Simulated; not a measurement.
# Tl2GeSe4, r2SCAN: a self-consistent calculation at fixed positions

Program: an electronic-structure code (development build), plane waves with its own PAW datasets. The cell is a known structure type with other elements put in, at an estimated volume. It was generated, and needn't be a real material.

## Input

Lengths are in Å, energies in eV and positions fractional. Keys for the starting density, mixing and convergence are left out.

```yaml
crystal:
  lattice:
    - [0.0, 5.769901, 0.0]
    - [5.769901, 0.0, 0.0]
    - [2.88495, 2.88495, -5.719463]
  atoms:
    - { symbol: Tl, position: [0.75, 0.25, 0.5] }
    - { symbol: Tl, position: [0.5, 0.5, 0.0] }
    - { symbol: Ge, position: [0.25, 0.75, 0.5] }
    - { symbol: Se, position: [0.1197, 0.6891, 0.2354] }
    - { symbol: Se, position: [0.3109, 0.3551, 0.7646] }
    - { symbol: Se, position: [0.6449, 0.0755, 0.2354] }
    - { symbol: Se, position: [0.9245, 0.8803, 0.7646] }
kpoints:
  mp_grid: { grid: [4, 4, 3], shift: [0.5, 0.5, 0.0] }
magnetization:
  spin_polarized: false
scf:
  occupations: { method: fermi_dirac, width: 0.0349 }
  lower_state_search: "off"
hamiltonian:
  pseudopotentials: { kind: paw }
  xc: r2scan
basis:
  ecutwfc: 500
```

## Result

- Free energy: -49133.2773 eV per cell, -7019.0396 eV per atom (its zero depends on the PAW datasets)
- Energy extrapolated to zero smearing: -49133.2628 eV per cell
- Valence electrons: 104
- k-points at the start of the run: 24
- Spin: not polarised

Electrons near each atom are the smooth valence density's integral over a sphere (radii in Å: Tl 1.40, Ge 1.40, Se 1.40). The spheres may overlap, only waves up to 11 Å⁻¹ are summed, and the values aren't ionic charges.

| Atom | Electrons |
|---|---|
| Tl 1 | 11.37 |
| Tl 2 | 11.39 |
| Ge 3 | 13.01 |
| Se 4 | 15.03 |
| Se 5 | 15.03 |
| Se 6 | 15.03 |
| Se 7 | 15.03 |

Long-wave Fourier components of the smooth valence density, as its integral over the cell times exp(-iG·r), in electrons:

| h k l | d, Å | Re | Im |
|---|---|---|---|
| 0 0 1 | 5.720 | -7.05 | 0.00 |
| 0 1 0 | 5.152 | -1.38 | 6.81 |
| 1 0 0 | 5.152 | -1.38 | -6.81 |
| 0 1 1 | 5.152 | -1.38 | -6.81 |
| 1 0 1 | 5.152 | -1.38 | 6.81 |
| 1 1 1 | 4.080 | -9.52 | 0.00 |
| 1 -1 0 | 4.080 | -9.52 | 0.00 |
| 1 1 0 | 3.321 | 25.5 | 43.1 |
| 1 1 2 | 3.321 | 25.5 | -43.1 |
| 1 -1 1 | 3.321 | 25.5 | 43.1 |
| 1 -1 -1 | 3.321 | 25.5 | -43.1 |
| 0 1 -1 | 3.181 | -13.2 | 2.42 |
| 1 0 -1 | 3.181 | -13.2 | -2.42 |
| 0 1 2 | 3.181 | -13.2 | -2.42 |

This state isn't known to be the ground state.
